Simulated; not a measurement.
# HfNi, a composed functional: a self-consistent calculation at fixed positions

Program: an electronic-structure code (development build), plane waves with its own PAW datasets. The cell is a known structure type with other elements put in, at an estimated volume. It was generated, and needn't be a real material.

## Input

Lengths are in Å, energies in eV and positions fractional. Keys for the starting density, mixing and convergence are left out.

```yaml
crystal:
  lattice:
    - [0.0, 2.462074, 2.462074]
    - [2.462074, 0.0, 2.462074]
    - [2.462074, 2.462074, 0.0]
  atoms:
    - { symbol: Hf, position: [0.5, 0.5, 0.5] }
    - { symbol: Ni, position: [0.0, 0.0, 0.0] }
kpoints:
  mp_grid: { grid: [6, 6, 6], shift: [0.0, 0.0, 0.0] }
magnetization:
  spin_polarized: false
scf:
  occupations: { method: gaussian, width: 0.0833 }
  lower_state_search: "off"
hamiltonian:
  pseudopotentials: { kind: paw }
  xc: { exchange: r2scan, correlation: pbesol }
basis:
  ecutwfc: 500
```

## Result

- Free energy: -21594.5517 eV per cell, -10797.2759 eV per atom (its zero depends on the PAW datasets)
- Energy extrapolated to zero smearing: -21594.5487 eV per cell
- Valence electrons: 44
- k-points at the start of the run: 16
- Spin: not polarised

Electrons near each atom are the smooth valence density's integral over a sphere (radii in Å: Hf 1.40, Ni 1.38). The spheres may overlap, only waves up to 11 Å⁻¹ are summed, and the values aren't ionic charges.

| Atom | Electrons |
|---|---|
| Hf 1 | 24.38 |
| Ni 2 | 18.29 |

Long-wave Fourier components of the smooth valence density, as the integral over the cell of the density times exp(-iG·r), in electrons:

| h k l | d, Å | Re | Im |
|---|---|---|---|
| 0 0 1 | 2.843 | -3.47 | 0.00 |
| 0 1 0 | 2.843 | -3.47 | 0.00 |
| 1 0 0 | 2.843 | -3.47 | 0.00 |
| 1 1 1 | 2.843 | -3.47 | 0.00 |
| 0 1 1 | 2.462 | 27.2 | 0.00 |
| 1 0 1 | 2.462 | 27.2 | 0.00 |
| 1 1 0 | 2.462 | 27.2 | 0.00 |
| 1 2 1 | 1.741 | 19.3 | 0.00 |
| 2 1 1 | 1.741 | 19.3 | 0.00 |
| 0 1 -1 | 1.741 | 19.3 | 0.00 |
| 1 0 -1 | 1.741 | 19.3 | 0.00 |
| 1 1 2 | 1.741 | 19.3 | 0.00 |
| 1 -1 0 | 1.741 | 19.3 | 0.00 |
| 0 0 2 | 1.421 | 14.2 | 0.00 |

This state isn't known to be the ground state. Spin polarisation was switched off, and a magnetic state may lie much lower.
